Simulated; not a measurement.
# As4Ag2Nd2O4Ga2Au2, r2SCAN: a self-consistent calculation at fixed positions

Program: an electronic-structure code (development build), plane waves with its own PAW datasets. The cell is a stack of two films. It was generated, and needn't be a real material.

## Input

Lengths are in Å, energies in eV and positions fractional. Keys for the starting density, mixing and convergence are left out.

```yaml
crystal:
  lattice:
    - [3.583995, 0.010132, 0.014031]
    - [0.033884, 11.928644, 0.143085]
    - [0.028077, 0.085616, 7.250477]
  atoms:
    - { symbol: As, position: [0.101057, 0.156602, 0.266094] }
    - { symbol: As, position: [0.575145, 0.773189, 0.162816] }
    - { symbol: Ag, position: [0.629751, 0.997213, 0.336681] }
    - { symbol: Ag, position: [0.129324, 0.935923, 0.070413] }
    - { symbol: Nd, position: [0.105228, 0.754424, 0.508076] }
    - { symbol: Nd, position: [0.599269, 0.284579, 0.486456] }
    - { symbol: As, position: [0.603, 0.427446, 0.067504] }
    - { symbol: As, position: [0.135582, 0.496311, 0.345775] }
    - { symbol: O, position: [0.107581, 0.261553, 0.720157] }
    - { symbol: O, position: [0.585279, 0.764657, 0.820222] }
    - { symbol: O, position: [0.099375, 0.608071, 0.702269] }
    - { symbol: O, position: [0.610513, 0.102819, 0.831596] }
    - { symbol: Ga, position: [0.12949, 0.180581, 0.930818] }
    - { symbol: Ga, position: [0.11538, 0.685721, 0.927601] }
    - { symbol: Au, position: [0.075882, 0.432071, 0.685119] }
    - { symbol: Au, position: [0.575102, 0.936702, 0.815839] }
kpoints:
  mp_grid: { grid: [5, 2, 3], shift: [0.5, 0.0, 0.0] }
magnetization:
  spin_polarized: false
scf:
  occupations: { method: fermi_dirac }
  lower_state_search: standard
hamiltonian:
  pseudopotentials: { kind: paw }
  xc: r2scan
basis:
  ecutwfc: 500
```

## Result

- Free energy: -85531.8865 eV per cell, -5345.7429 eV per atom (its zero depends on the PAW datasets)
- Energy extrapolated to zero smearing: -85531.4972 eV per cell
- Valence electrons: 214
- k-points at the start of the run: 16
- Spin: not polarised

Electrons near each atom are the smooth valence density's integral over a sphere (radii in Å: As 1.40, Ag 1.40, Nd 1.40, O 0.95, Ga 1.40, Au 1.40). The spheres may overlap, only waves up to 11 Å⁻¹ are summed, and the values aren't ionic charges.

| Atom | Electrons |
|---|---|
| As 1 | 14.20 |
| As 2 | 14.09 |
| Ag 3 | 18.08 |
| Ag 4 | 18.30 |
| Nd 5 | 11.53 |
| Nd 6 | 11.55 |
| As 7 | 13.69 |
| As 8 | 13.91 |
| O 9 | 5.77 |
| O 10 | 5.66 |
| O 11 | 5.70 |
| O 12 | 5.64 |
| Ga 13 | 12.38 |
| Ga 14 | 12.14 |
| Au 15 | 18.00 |
| Au 16 | 18.12 |

Long-wave Fourier components of the smooth valence density, as its integral over the cell times exp(-iG·r), in electrons:

| h k l | d, Å | Re | Im |
|---|---|---|---|
| 0 1 0 | 11.926 | 16.3 | 3.19 |
| 0 0 1 | 7.249 | 17.8 | -2.49 |
| 0 1 1 | 6.261 | 20.1 | 0.52 |
| 0 1 -1 | 6.130 | 21.4 | 28.7 |
| 0 2 0 | 5.963 | 9.92 | 18.8 |
| 0 2 1 | 4.660 | -3.14 | -9.32 |
| 0 2 -1 | 4.552 | 4.58 | 12.5 |
| 0 3 0 | 3.975 | -4.76 | -13.6 |
| 0 0 2 | 3.624 | -15.0 | 15.2 |
| 1 0 0 | 3.584 | 11.1 | -17.3 |
| 0 3 1 | 3.521 | -11.6 | 13.3 |
| 0 1 2 | 3.491 | -2.73 | 27.7 |
| 0 3 -1 | 3.451 | 5.20 | -10.3 |
| 0 1 -2 | 3.445 | -12.4 | -17.6 |

This state isn't known to be the ground state.
